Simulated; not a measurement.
# S4GeHgCu2, PBE +U: a self-consistent calculation at fixed positions

Program: an electronic-structure code (development build), plane waves with its own PAW datasets. The cell is strained, with displaced atoms. It was generated, and needn't be a real material.

## Input

Lengths are in Å, energies in eV and positions fractional. Keys for the starting density, mixing and convergence are left out.

```yaml
crystal:
  lattice:
    - [-0.074648, 5.4023, 0.12321]
    - [5.484947, -0.074648, -0.038224]
    - [2.741868, 2.54547, -5.190117]
  atoms:
    - { symbol: S, position: [0.373961, 0.394504, 0.73349] }
    - { symbol: S, position: [0.521503, 0.065247, 0.307574] }
    - { symbol: S, position: [0.888656, 0.8848, 0.729772] }
    - { symbol: S, position: [0.127792, 0.553122, 0.271336] }
    - { symbol: Ge, position: [0.493115, 0.509115, 0.035957] }
    - { symbol: Hg, position: [0.010828, 0.964638, 0.992451] }
    - { symbol: Cu, position: [0.752748, 0.242676, 0.524254], spin: 1, spin_axis: [-0.79027, -0.33205, -0.515] }
    - { symbol: Cu, position: [0.201784, 0.675606, 0.549865], spin: 1, spin_axis: [0.95479, 0.15374, 0.25443] }
kpoints:
  mp_grid: { grid: [4, 4, 4], shift: [0.5, 0.0, 0.5] }
magnetization:
  noncollinear: true
  spin_orbit: false
scf:
  occupations: { method: fermi_dirac }
hamiltonian:
  pseudopotentials: { kind: paw }
  xc: pbe
  hubbard:
    projectors: all-electron-ortho-atomic
    sites: [{ species: Cu, l: d, u_eff: 6.97 }]
basis:
  ecutwfc: 420
```

## Result

- Free energy: -34965.7760 eV per cell, -4370.7220 eV per atom (its zero depends on the PAW datasets)
- Energy extrapolated to zero smearing: -34965.7744 eV per cell
- Valence electrons: 96
- k-points at the start of the run: 64
- Spin: spinor wavefunctions, with every site's spin moment under 0.01 μB

Electrons near each atom are the smooth valence density's integral over a sphere (radii in Å: S 1.32, Ge 1.40, Hg 1.40, Cu 1.40). The spheres may overlap, only waves up to 11 Å⁻¹ are summed, and the values aren't ionic charges.

| Atom | Electrons |
|---|---|
| S 1 | 5.60 |
| S 2 | 5.32 |
| S 3 | 5.63 |
| S 4 | 5.70 |
| Ge 5 | 13.11 |
| Hg 6 | 18.81 |
| Cu 7 | 18.87 |
| Cu 8 | 19.25 |

Eigenvalues of the Hubbard occupation matrices (spin and orbital together):

- Cu 7 3d: 0.97 0.97 0.98 0.98 0.99 0.99 0.99 0.99 0.99 0.99
- Cu 8 3d: 0.97 0.97 0.98 0.98 0.99 0.99 0.99 0.99 0.99 0.99

Long-wave Fourier components of the smooth valence density, as its integral over the cell times exp(-iG·r), in electrons:

| h k l | d, Å | Re | Im |
|---|---|---|---|
| 0 0 1 | 5.228 | -8.24 | 6.28 |
| 1 0 0 | 4.886 | 8.92 | -3.74 |
| 0 1 1 | 4.882 | 7.61 | 8.17 |
| 0 1 0 | 4.830 | -2.84 | 2.26 |
| 1 0 1 | 4.710 | 0.93 | 3.46 |
| 1 -1 0 | 3.899 | -6.51 | 1.55 |
| 1 1 1 | 3.795 | -6.37 | -1.29 |
| 1 -1 -1 | 3.190 | 51.8 | -8.43 |
| 1 1 0 | 3.105 | 45.1 | 22.2 |
| 1 -1 1 | 3.065 | 50.3 | -3.94 |
| 1 1 2 | 3.039 | 51.2 | -13.6 |
| 1 0 -1 | 2.990 | -1.26 | -7.20 |
| 0 1 2 | 2.959 | 3.29 | 9.48 |
| 0 1 -1 | 2.924 | 9.82 | 4.59 |

This state isn't known to be the ground state.
